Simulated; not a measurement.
# S4CdAl2, PBE: a self-consistent calculation at fixed positions

Program: an electronic-structure code (development build), plane waves with its own PAW datasets. The cell matches entry 1537364 of the Crystallography Open Database, at 1.006 times its volume per atom.

## Input

Lengths are in Å, energies in eV and positions fractional. Keys for the starting density, mixing and convergence are left out.

```yaml
crystal:
  lattice:
    - [0.0, 5.574805, 0.0]
    - [5.574805, 0.0, 0.0]
    - [2.787403, 2.787403, -5.170021]
  atoms:
    - { symbol: S, position: [0.37, 0.38, 0.74] }
    - { symbol: S, position: [0.62, 0.11, 0.26] }
    - { symbol: S, position: [0.89, 0.88, 0.74] }
    - { symbol: S, position: [0.12, 0.63, 0.26] }
    - { symbol: Cd, position: [0.5, 0.5, 0.0] }
    - { symbol: Al, position: [0.75, 0.25, 0.5] }
    - { symbol: Al, position: [0.0, 0.0, 0.0] }
kpoints:
  mp_grid: { grid: [4, 4, 4], shift: [0.0, 0.0, 0.5] }
magnetization:
  spin_polarized: false
scf:
  occupations: { method: methfessel_paxton, width: 0.109 }
  lower_state_search: "off"
hamiltonian:
  pseudopotentials: { kind: paw }
  xc: pbe
basis:
  ecutwfc: 420
```

## Result

- Free energy: -12943.9965 eV per cell, -1849.1424 eV per atom (its zero depends on the PAW datasets)
- Energy extrapolated to zero smearing: -12943.9965 eV per cell
- Valence electrons: 50
- k-points at the start of the run: 12
- Spin: not polarised

Electrons near each atom are the smooth valence density's integral over a sphere (radii in Å: S 1.32, Cd 1.40, Al 1.40). The spheres may overlap, only waves up to 11 Å⁻¹ are summed, and the values aren't ionic charges.

| Atom | Electrons |
|---|---|
| S 1 | 5.41 |
| S 2 | 5.41 |
| S 3 | 5.41 |
| S 4 | 5.41 |
| Cd 5 | 18.97 |
| Al 6 | 2.16 |
| Al 7 | 2.17 |

Long-wave Fourier components of the smooth valence density, as its integral over the cell times exp(-iG·r), in electrons:

| h k l | d, Å | Re | Im |
|---|---|---|---|
| 0 0 1 | 5.170 | 15.9 | 0.00 |
| 0 1 0 | 4.907 | -15.0 | -1.03 |
| 0 1 1 | 4.907 | -15.0 | 1.03 |
| 1 0 0 | 4.907 | -15.0 | 1.03 |
| 1 0 1 | 4.907 | -15.0 | -1.03 |
| 1 -1 0 | 3.942 | 15.4 | 0.00 |
| 1 1 1 | 3.942 | 15.4 | 0.00 |
| 1 1 0 | 3.135 | 14.9 | 11.5 |
| 1 -1 1 | 3.135 | 14.9 | 11.5 |
| 1 -1 -1 | 3.135 | 14.9 | -11.5 |
| 1 1 2 | 3.135 | 14.9 | -11.5 |
| 0 1 2 | 2.932 | -13.1 | -0.44 |
| 0 1 -1 | 2.932 | -13.1 | 0.44 |
| 1 0 2 | 2.932 | -13.1 | 0.44 |

This state isn't known to be the ground state.
